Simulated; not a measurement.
# PuSn3, PBE: a self-consistent calculation at fixed positions

Program: an electronic-structure code (development build), plane waves with its own PAW datasets. The cell matches entry 1537745 of the Crystallography Open Database, at 1.001 times its volume per atom.

## Input

Lengths are in Å, energies in eV and positions fractional. Keys for the starting density, mixing and convergence are left out.

```yaml
crystal:
  lattice:
    - [4.631629, 0.0, 0.0]
    - [0.0, 4.631629, 0.0]
    - [0.0, 0.0, 4.631629]
  atoms:
    - { symbol: Pu, position: [0.0, 0.0, 0.0] }
    - { symbol: Sn, position: [0.0, 0.5, 0.5] }
    - { symbol: Sn, position: [0.5, 0.0, 0.5] }
    - { symbol: Sn, position: [0.5, 0.5, 0.0] }
kpoints:
  mp_grid: { grid: [4, 4, 4], shift: [0.0, 0.0, 0.0] }
magnetization:
  spin_polarized: false
scf:
  occupations: { method: fermi_dirac }
  lower_state_search: "off"
hamiltonian:
  pseudopotentials: { kind: paw }
  xc: pbe
basis:
  ecutwfc: 420
```

## Result

- Free energy: -33143.9330 eV per cell, -8285.9832 eV per atom (its zero depends on the PAW datasets)
- Energy extrapolated to zero smearing: -33143.6863 eV per cell
- Valence electrons: 58
- k-points at the start of the run: 10
- Spin: not polarised

Electrons near each atom are the smooth valence density's integral over a sphere (radii in Å: Pu 1.40, Sn 1.40). The spheres may overlap, only waves up to 11 Å⁻¹ are summed, and the values aren't ionic charges.

| Atom | Electrons |
|---|---|
| Pu 1 | 13.26 |
| Sn 2 | 12.27 |
| Sn 3 | 12.27 |
| Sn 4 | 12.27 |

Long-wave Fourier components of the smooth valence density, as the integral over the cell of the density times exp(-iG·r), in electrons:

| h k l | d, Å | Re | Im |
|---|---|---|---|
| 0 0 1 | 4.632 | 0.44 | 0.00 |
| 0 1 0 | 4.632 | 0.44 | 0.00 |
| 1 0 0 | 4.632 | 0.44 | 0.00 |
| 0 1 1 | 3.275 | -0.60 | 0.00 |
| 0 1 -1 | 3.275 | -0.60 | 0.00 |
| 1 0 1 | 3.275 | -0.60 | 0.00 |
| 1 0 -1 | 3.275 | -0.60 | 0.00 |
| 1 1 0 | 3.275 | -0.60 | 0.00 |
| 1 -1 0 | 3.275 | -0.60 | 0.00 |
| 1 1 1 | 2.674 | 28.1 | 0.00 |
| 1 1 -1 | 2.674 | 28.1 | 0.00 |
| 1 -1 1 | 2.674 | 28.1 | 0.00 |
| 1 -1 -1 | 2.674 | 28.1 | 0.00 |
| 0 0 2 | 2.316 | 23.6 | 0.00 |

This state isn't known to be the ground state.
